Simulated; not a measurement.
# Hg3Ni, PBE0: a self-consistent calculation at fixed positions

Program: an electronic-structure code (development build), plane waves with its own PAW datasets. The cell is a known structure type with other elements put in, at an estimated volume. It was generated, and needn't be a real material.

## Input

Lengths are in Å, energies in eV and positions fractional. Keys for the starting density, mixing and convergence are left out.

```yaml
crystal:
  lattice:
    - [4.665877, 0.0, 0.0]
    - [0.0, 4.665877, 0.0]
    - [0.0, 0.0, 4.665877]
  atoms:
    - { symbol: Hg, position: [0.0, 0.5, 0.5] }
    - { symbol: Hg, position: [0.5, 0.0, 0.5] }
    - { symbol: Hg, position: [0.5, 0.5, 0.0] }
    - { symbol: Ni, position: [0.0, 0.0, 0.0], spin: 2.0 }
kpoints:
  mp_grid: { grid: [4, 4, 4], shift: [0, 0, 0] }
magnetization:
  spin_polarized: true
scf:
  occupations: { method: fermi_dirac }
hamiltonian:
  pseudopotentials: { kind: paw }
  xc: pbe0
basis:
  ecutwfc: 420
```

## Result

- Free energy: -47277.8198 eV per cell, -11819.4549 eV per atom (its zero depends on the PAW datasets)
- Energy extrapolated to zero smearing: -47277.8101 eV per cell
- Valence electrons: 78
- k-points at the start of the run: 10
- Spin: collinear
- Total spin moment of the cell: about 1.1 μB

Electrons near each atom are the smooth valence density's integral over a sphere (radii in Å: Hg 1.40, Ni 1.38). The spheres may overlap, only waves up to 11 Å⁻¹ are summed, and the values aren't ionic charges. The spin moments are the program's own, from other spheres that don't overlap.

| Atom | Electrons | Spin moment, μB |
|---|---|---|
| Hg 1 | 18.42 | 0.01 |
| Hg 2 | 18.42 | 0.01 |
| Hg 3 | 18.42 | 0.01 |
| Ni 4 | 16.91 | 1.09 |

Long-wave Fourier components of the smooth valence density, as its integral over the cell times exp(-iG·r), in electrons:

| h k l | d, Å | Re | Im |
|---|---|---|---|
| 0 0 1 | 4.666 | -0.39 | 0.00 |
| 0 1 0 | 4.666 | -0.39 | 0.00 |
| 1 0 0 | 4.666 | -0.39 | 0.00 |
| 0 1 1 | 3.299 | 0.67 | 0.00 |
| 0 1 -1 | 3.299 | 0.73 | 0.00 |
| 1 0 1 | 3.299 | 0.73 | 0.00 |
| 1 0 -1 | 3.299 | 0.67 | 0.00 |
| 1 1 0 | 3.299 | 0.67 | 0.00 |
| 1 -1 0 | 3.299 | 0.73 | 0.00 |
| 1 1 1 | 2.694 | 46.8 | 0.00 |
| 1 1 -1 | 2.694 | 46.8 | 0.00 |
| 1 -1 1 | 2.694 | 47.0 | 0.00 |
| 1 -1 -1 | 2.694 | 46.8 | 0.00 |
| 0 0 2 | 2.333 | 40.9 | 0.00 |

This state isn't known to be the ground state.
